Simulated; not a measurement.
# Cl10P4Ag2, r2SCAN: a self-consistent calculation at fixed positions

Program: an electronic-structure code (development build), plane waves with its own PAW datasets. The cell is a known structure type with other elements put in, at an estimated volume. It was generated, and needn't be a real material.

## Input

Lengths are in Å, energies in eV and positions fractional. Keys for the starting density, mixing and convergence are left out.

```yaml
crystal:
  lattice:
    - [0.0, 6.455843, 0.0]
    - [7.641657, -3.227922, 0.0]
    - [0.757868, 0.0, -7.266773]
  atoms:
    - { symbol: Cl, position: [0.47157, 0.1752, 0.5796] }
    - { symbol: Cl, position: [0.29637, 0.8248, 0.9204] }
    - { symbol: Cl, position: [0.52843, 0.8248, 0.4204] }
    - { symbol: Cl, position: [0.70363, 0.1752, 0.0796] }
    - { symbol: P, position: [0.33551, 0.20716, 0.93609] }
    - { symbol: P, position: [0.12835, 0.79284, 0.56391] }
    - { symbol: P, position: [0.66449, 0.79284, 0.06391] }
    - { symbol: P, position: [0.87165, 0.20716, 0.43609] }
    - { symbol: Ag, position: [0.5, 0.5, 0.5] }
    - { symbol: Ag, position: [0.0, 0.5, 0.0] }
    - { symbol: Cl, position: [0.13548, 0.4411, 0.68109] }
    - { symbol: Cl, position: [0.69438, 0.5589, 0.81891] }
    - { symbol: Cl, position: [0.86452, 0.5589, 0.31891] }
    - { symbol: Cl, position: [0.30562, 0.4411, 0.18109] }
    - { symbol: Cl, position: [0.075, 0.0, 0.25] }
    - { symbol: Cl, position: [0.925, 0.0, 0.75] }
kpoints:
  mp_grid: { grid: [3, 3, 3], shift: [0.0, 0.5, 0.0] }
magnetization:
  spin_polarized: false
scf:
  occupations: { method: fermi_dirac }
  lower_state_search: "off"
hamiltonian:
  pseudopotentials: { kind: paw }
  xc: r2scan
basis:
  ecutwfc: 500
```

## Result

- Free energy: -29077.6585 eV per cell, -1817.3537 eV per atom (its zero depends on the PAW datasets)
- Energy extrapolated to zero smearing: -29077.4656 eV per cell
- Valence electrons: 128
- k-points at the start of the run: 10
- Spin: not polarised

Electrons near each atom are the smooth valence density's integral over a sphere (radii in Å: Cl 1.28, P 1.39, Ag 1.40). The spheres may overlap, only waves up to 11 Å⁻¹ are summed, and the values aren't ionic charges.

| Atom | Electrons |
|---|---|
| Cl 1 | 6.10 |
| Cl 2 | 6.10 |
| Cl 3 | 6.10 |
| Cl 4 | 6.10 |
| P 5 | 3.60 |
| P 6 | 3.60 |
| P 7 | 3.60 |
| P 8 | 3.60 |
| Ag 9 | 18.00 |
| Ag 10 | 18.00 |
| Cl 11 | 6.16 |
| Cl 12 | 6.16 |
| Cl 13 | 6.16 |
| Cl 14 | 6.16 |
| Cl 15 | 6.05 |
| Cl 16 | 6.05 |

Long-wave Fourier components of the smooth valence density, as its integral over the cell times exp(-iG·r), in electrons:

| h k l | d, Å | Re | Im |
|---|---|---|---|
| 0 1 0 | 7.600 | -30.4 | 0.00 |
| 1 -1 0 | 5.942 | 0.54 | 0.00 |
| 1 0 0 | 5.942 | 0.54 | 0.00 |
| 1 0 1 | 4.694 | 29.8 | 0.00 |
| 1 -1 -1 | 4.694 | -29.8 | 0.00 |
| 1 -1 1 | 4.511 | -24.1 | 0.00 |
| 1 0 -1 | 4.511 | 24.1 | 0.00 |
| 1 1 0 | 3.986 | 0.52 | 0.00 |
| 1 -2 0 | 3.986 | 0.52 | 0.00 |
| 0 2 0 | 3.800 | 32.8 | 0.00 |
| 0 0 2 | 3.633 | 23.8 | 0.00 |
| 1 1 1 | 3.622 | -24.0 | 0.00 |
| 1 -2 -1 | 3.622 | 24.0 | 0.00 |
| 0 1 2 | 3.419 | -31.4 | 0.00 |

This state isn't known to be the ground state.
